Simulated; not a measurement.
# Cu4BaAs2, r2SCAN +U with spin-orbit coupling: a self-consistent calculation at fixed positions

Program: an electronic-structure code (development build), plane waves with its own PAW datasets. The cell is strained, with displaced atoms. It was generated, and needn't be a real material.

## Input

Lengths are in Å, energies in eV and positions fractional. Keys for the starting density, mixing and convergence are left out.

```yaml
crystal:
  lattice:
    - [2.009147, 3.650992, -0.161058]
    - [-2.074117, 3.688502, -0.044174]
    - [-0.203561, -2.674813, 8.337895]
  atoms:
    - { symbol: Cu, position: [0.146134, 0.166456, 0.436974], spin: 1, spin_axis: [-0.02324, -0.30539, 0.95195] }
    - { symbol: Cu, position: [0.824251, 0.871214, 0.577937], spin: 1, spin_axis: [-0.02324, -0.30539, 0.95195] }
    - { symbol: Cu, position: [0.432739, 0.47165, 0.332097], spin: 1, spin_axis: [-0.02324, -0.30539, 0.95195] }
    - { symbol: Cu, position: [0.539541, 0.536497, 0.668137], spin: 1, spin_axis: [-0.02324, -0.30539, 0.95195] }
    - { symbol: Ba, position: [0.996021, 0.967236, 0.006053] }
    - { symbol: As, position: [0.261973, 0.237247, 0.72663] }
    - { symbol: As, position: [0.759048, 0.752087, 0.270114] }
kpoints:
  mp_grid: { grid: [5, 5, 3], shift: [0.5, 0.0, 0.5] }
magnetization:
  noncollinear: true
  spin_orbit: true
scf:
  occupations: { method: cold, width: 0.0375 }
hamiltonian:
  pseudopotentials: { kind: paw_fr }
  xc: r2scan
  hubbard:
    projectors: all-electron-ortho-atomic
    sites: [{ species: Cu, l: d, u_eff: 3.29 }]
basis:
  ecutwfc: 500
```

## Result

- Free energy: -42193.7481 eV per cell, -6027.6783 eV per atom (its zero depends on the PAW datasets)
- Energy extrapolated to zero smearing: -42193.7480 eV per cell
- Valence electrons: 116
- k-points at the start of the run: 75
- Spin: spinor wavefunctions, with every site's spin moment under 0.01 μB

Electrons near each atom are the smooth valence density's integral over a sphere (radii in Å: Cu 1.40, Ba 1.40, As 1.40). The spheres may overlap, only waves up to 11 Å⁻¹ are summed, and the values aren't ionic charges.

| Atom | Electrons |
|---|---|
| Cu 1 | 18.72 |
| Cu 2 | 18.71 |
| Cu 3 | 18.78 |
| Cu 4 | 18.79 |
| Ba 5 | 7.43 |
| As 6 | 14.35 |
| As 7 | 14.31 |

Eigenvalues of the Hubbard occupation matrices (spin and orbital together):

- Cu 1 3d: 0.97 0.97 0.99 0.99 0.99 0.99 0.99 0.99 0.99 0.99
- Cu 2 3d: 0.98 0.98 0.98 0.98 0.99 0.99 0.99 0.99 0.99 0.99
- Cu 3 3d: 0.97 0.97 0.98 0.98 0.98 0.98 0.99 0.99 0.99 0.99
- Cu 4 3d: 0.97 0.97 0.98 0.98 0.98 0.98 0.99 0.99 0.99 0.99

Long-wave Fourier components of the smooth valence density, as its integral over the cell times exp(-iG·r), in electrons:

| h k l | d, Å | Re | Im |
|---|---|---|---|
| 0 0 1 | 8.250 | -46.4 | 1.19 |
| 0 0 2 | 4.125 | -14.1 | -2.81 |
| 1 1 -1 | 3.655 | 2.25 | -0.07 |
| 0 1 0 | 3.569 | -6.53 | -0.46 |
| 1 0 -1 | 3.468 | 2.21 | 3.48 |
| 1 1 0 | 3.461 | -2.42 | 3.64 |
| 1 0 0 | 3.461 | -8.69 | -0.90 |
| 0 1 -1 | 3.432 | -3.52 | 0.47 |
| 1 1 -2 | 3.234 | -4.32 | -1.89 |
| 0 1 1 | 3.139 | 7.23 | 5.63 |
| 1 0 -2 | 2.985 | 5.61 | -1.34 |
| 1 0 1 | 2.972 | 3.84 | -1.83 |
| 0 1 -2 | 2.878 | 9.97 | 0.87 |
| 1 1 1 | 2.869 | 4.93 | 0.73 |

This state isn't known to be the ground state.
